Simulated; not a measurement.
# TeAg9S, HSE06: a self-consistent calculation at fixed positions

Program: an electronic-structure code (development build), plane waves with its own PAW datasets. The system is an isolated atom, molecule or cluster in a periodic box.

## Input

Lengths are in Å, energies in eV and positions fractional. Keys for the starting density, mixing and convergence are left out.

```yaml
crystal:
  lattice:
    - [16.021906, 0.0, 0.0]
    - [0.0, 17.831597, 0.0]
    - [0.0, 0.0, 16.071509]
  atoms:
    - { symbol: Te, position: [0.531752544, 0.46597973, 0.49757647] }
    - { symbol: Ag, position: [0.344502483, 0.430684754, 0.500312267] }
    - { symbol: Ag, position: [0.421962408, 0.494854798, 0.650981841] }
    - { symbol: Ag, position: [0.478630137, 0.309539651, 0.507463262] }
    - { symbol: Ag, position: [0.397445202, 0.584126616, 0.49947231] }
    - { symbol: Ag, position: [0.544662131, 0.377913334, 0.656560788] }
    - { symbol: Ag, position: [0.458014288, 0.398686734, 0.350724962] }
    - { symbol: Ag, position: [0.510436356, 0.557878512, 0.343439212] }
    - { symbol: Ag, position: [0.655497517, 0.351349897, 0.497340468] }
    - { symbol: Ag, position: [0.632982091, 0.440252238, 0.351256512] }
    - { symbol: S, position: [0.526412003, 0.690460349, 0.370737136] }
kpoints:
  mp_grid: { grid: [1, 1, 1], shift: [0, 0, 0] }
magnetization:
  spin_polarized: false
scf:
  occupations: { method: fermi_dirac }
hamiltonian:
  pseudopotentials: { kind: paw }
  xc: hse06
basis:
  ecutwfc: 420
```

## Result

- Free energy: -76218.4440 eV per cell, -6928.9495 eV per atom (its zero depends on the PAW datasets)
- Valence electrons: 193
- k-points at the start of the run: 1
- Spin: not polarised

Electrons near each atom are the smooth valence density's integral over a sphere (radii in Å: Te 1.40, Ag 1.40, S 1.32). The spheres may overlap, only waves up to 11 Å⁻¹ are summed, and the values aren't ionic charges.

| Atom | Electrons |
|---|---|
| Te 1 | 13.97 |
| Ag 2 | 17.89 |
| Ag 3 | 17.89 |
| Ag 4 | 17.91 |
| Ag 5 | 17.86 |
| Ag 6 | 17.92 |
| Ag 7 | 17.91 |
| Ag 8 | 17.99 |
| Ag 9 | 17.92 |
| Ag 10 | 17.92 |
| S 11 | 5.02 |

Long-wave Fourier components of the smooth valence density, as its integral over the cell times exp(-iG·r), in electrons:

| h k l | d, Å | Re | Im |
|---|---|---|---|
| 0 1 0 | 17.832 | -151 | -53.3 |
| 0 0 1 | 16.072 | -148 | -19.1 |
| 1 0 0 | 16.022 | -159 | -3.07 |
| 0 1 1 | 11.938 | 120 | 59.8 |
| 0 1 -1 | 11.938 | 106 | 28.3 |
| 1 1 0 | 11.918 | 137 | 48.2 |
| 1 -1 0 | 11.918 | 110 | -34.3 |
| 1 0 1 | 11.347 | 132 | 21.6 |
| 1 0 -1 | 11.347 | 108 | -9.37 |
| 1 1 1 | 9.573 | -123 | -53.6 |
| 1 1 -1 | 9.573 | -81.7 | -31.5 |
| 1 -1 1 | 9.573 | -83.0 | 10.2 |
| 1 -1 -1 | 9.573 | -75.3 | 38.8 |
| 0 2 0 | 8.916 | 61.8 | 66.5 |

This state isn't known to be the ground state.
